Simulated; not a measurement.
# YbGeAu, r2SCANh: a self-consistent calculation at fixed positions

Program: an electronic-structure code (development build), plane waves with its own PAW datasets. The cell is a known structure type with other elements put in, at an estimated volume. It was generated, and needn't be a real material.

## Input

Lengths are in Å, energies in eV and positions fractional. Keys for the starting density, mixing and convergence are left out.

```yaml
crystal:
  lattice:
    - [4.204069, 0.0, 0.0]
    - [-2.102034, 3.640834, 0.0]
    - [0.0, 0.0, 3.980587]
  atoms:
    - { symbol: Yb, position: [0.0, 0.0, 0.0] }
    - { symbol: Ge, position: [0.3333, 0.6667, 0.5] }
    - { symbol: Au, position: [0.6667, 0.3333, 0.5] }
kpoints:
  mp_grid: { grid: [3, 3, 3], shift: [0, 0, 0] }
magnetization:
  spin_polarized: false
scf:
  occupations: { method: gaussian, width: 0.1807 }
hamiltonian:
  pseudopotentials: { kind: paw }
  xc: r2scanh
basis:
  ecutwfc: 500
```

## Result

The hybrid ran on the mesh above. Its free energy and density were then corrected to a 5×5×5 mesh, by adding the change that an r2SCAN run showed between the two meshes.

- Free energy: -31270.5775 eV per cell, -10423.5258 eV per atom (its zero depends on the PAW datasets)
- Valence electrons: 57
- k-points at the start of the run: 8
- Spin: not polarised

Electrons near each atom are the smooth valence density's integral over a sphere (radii in Å: Yb 1.40, Ge 1.40, Au 1.40). The spheres may overlap, only waves up to 11 Å⁻¹ are summed, and the values aren't ionic charges.

| Atom | Electrons |
|---|---|
| Yb 1 | 22.11 |
| Ge 2 | 13.39 |
| Au 3 | 18.22 |

Long-wave Fourier components of the smooth valence density, as its integral over the cell times exp(-iG·r), in electrons:

| h k l | d, Å | Re | Im |
|---|---|---|---|
| 0 0 1 | 3.981 | -6.50 | 0.00 |
| 1 0 0 | 3.641 | 6.06 | 2.45 |
| 0 1 0 | 3.641 | 6.06 | -2.45 |
| 1 -1 0 | 3.641 | 6.05 | -2.45 |
| 0 1 1 | 2.687 | 25.2 | 1.29 |
| 0 1 -1 | 2.687 | 25.2 | 1.29 |
| 1 0 1 | 2.687 | 25.2 | -1.29 |
| 1 0 -1 | 2.687 | 25.2 | -1.29 |
| 1 -1 1 | 2.687 | 25.1 | 1.29 |
| 1 -1 -1 | 2.687 | 25.1 | 1.29 |
| 1 1 0 | 2.102 | 27.8 | 0.00 |
| 1 -2 0 | 2.102 | 27.8 | 0.00 |
| 2 -1 0 | 2.102 | 27.8 | 0.00 |
| 0 0 2 | 1.990 | 26.1 | 0.00 |

This state isn't known to be the ground state.
